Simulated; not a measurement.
# Mo2Ru6, a composed functional: a self-consistent calculation at fixed positions

Program: an electronic-structure code (development build), plane waves with its own PAW datasets. The cell is a known structure type with other elements put in, at an estimated volume. It was generated, and needn't be a real material.

## Input

Lengths are in Å, energies in eV and positions fractional. Keys for the starting density, mixing and convergence are left out.

```yaml
crystal:
  lattice:
    - [2.772746, 4.802532, 0.0]
    - [-2.772746, 4.802532, 0.0]
    - [0.0, 0.0, 4.42135]
  atoms:
    - { symbol: Mo, position: [0.3333, 0.3334, 0.25] }
    - { symbol: Mo, position: [0.6666, 0.6667, 0.75] }
    - { symbol: Ru, position: [0.833, 0.833, 0.25] }
    - { symbol: Ru, position: [0.167, 0.666, 0.75] }
    - { symbol: Ru, position: [0.334, 0.833, 0.25] }
    - { symbol: Ru, position: [0.167, 0.167, 0.75] }
    - { symbol: Ru, position: [0.833, 0.334, 0.25] }
    - { symbol: Ru, position: [0.666, 0.167, 0.75] }
kpoints:
  mp_grid: { grid: [4, 4, 4], shift: [0.0, 0.0, 0.5] }
magnetization:
  spin_polarized: false
scf:
  occupations: { method: gaussian, width: 0.0353 }
  lower_state_search: "off"
hamiltonian:
  pseudopotentials: { kind: paw }
  xc: { exchange: r2scan, correlation: pbe }
basis:
  ecutwfc: 500
```

## Result

- Free energy: -45274.4576 eV per cell, -5659.3072 eV per atom (its zero depends on the PAW datasets)
- Energy extrapolated to zero smearing: -45274.4558 eV per cell
- Valence electrons: 124
- k-points at the start of the run: 14
- Spin: not polarised

Electrons near each atom are the smooth valence density's integral over a sphere (radii in Å: Mo 1.40, Ru 1.40). The spheres may overlap, only waves up to 11 Å⁻¹ are summed, and the values aren't ionic charges.

| Atom | Electrons |
|---|---|
| Mo 1 | 12.73 |
| Mo 2 | 12.73 |
| Ru 3 | 15.30 |
| Ru 4 | 15.30 |
| Ru 5 | 15.30 |
| Ru 6 | 15.30 |
| Ru 7 | 15.30 |
| Ru 8 | 15.30 |

Long-wave Fourier components of the smooth valence density, as its integral over the cell times exp(-iG·r), in electrons:

| h k l | d, Å | Re | Im |
|---|---|---|---|
| 0 1 0 | 4.803 | 1.90 | 0.00 |
| 1 0 0 | 4.803 | 1.90 | 0.00 |
| 1 1 0 | 4.803 | 1.90 | 0.00 |
| 0 1 1 | 3.253 | 3.61 | 0.00 |
| 0 1 -1 | 3.253 | -3.61 | 0.00 |
| 1 0 1 | 3.253 | 3.61 | 0.00 |
| 1 0 -1 | 3.253 | -3.61 | 0.00 |
| 1 1 1 | 3.253 | -3.61 | 0.00 |
| 1 1 -1 | 3.253 | 3.61 | 0.00 |
| 1 -1 0 | 2.773 | -3.85 | 0.01 |
| 1 2 0 | 2.773 | -3.85 | 0.00 |
| 2 1 0 | 2.773 | -3.85 | 0.00 |
| 0 2 0 | 2.401 | -28.4 | 0.00 |
| 2 0 0 | 2.401 | -28.4 | 0.00 |

This state isn't known to be the ground state.
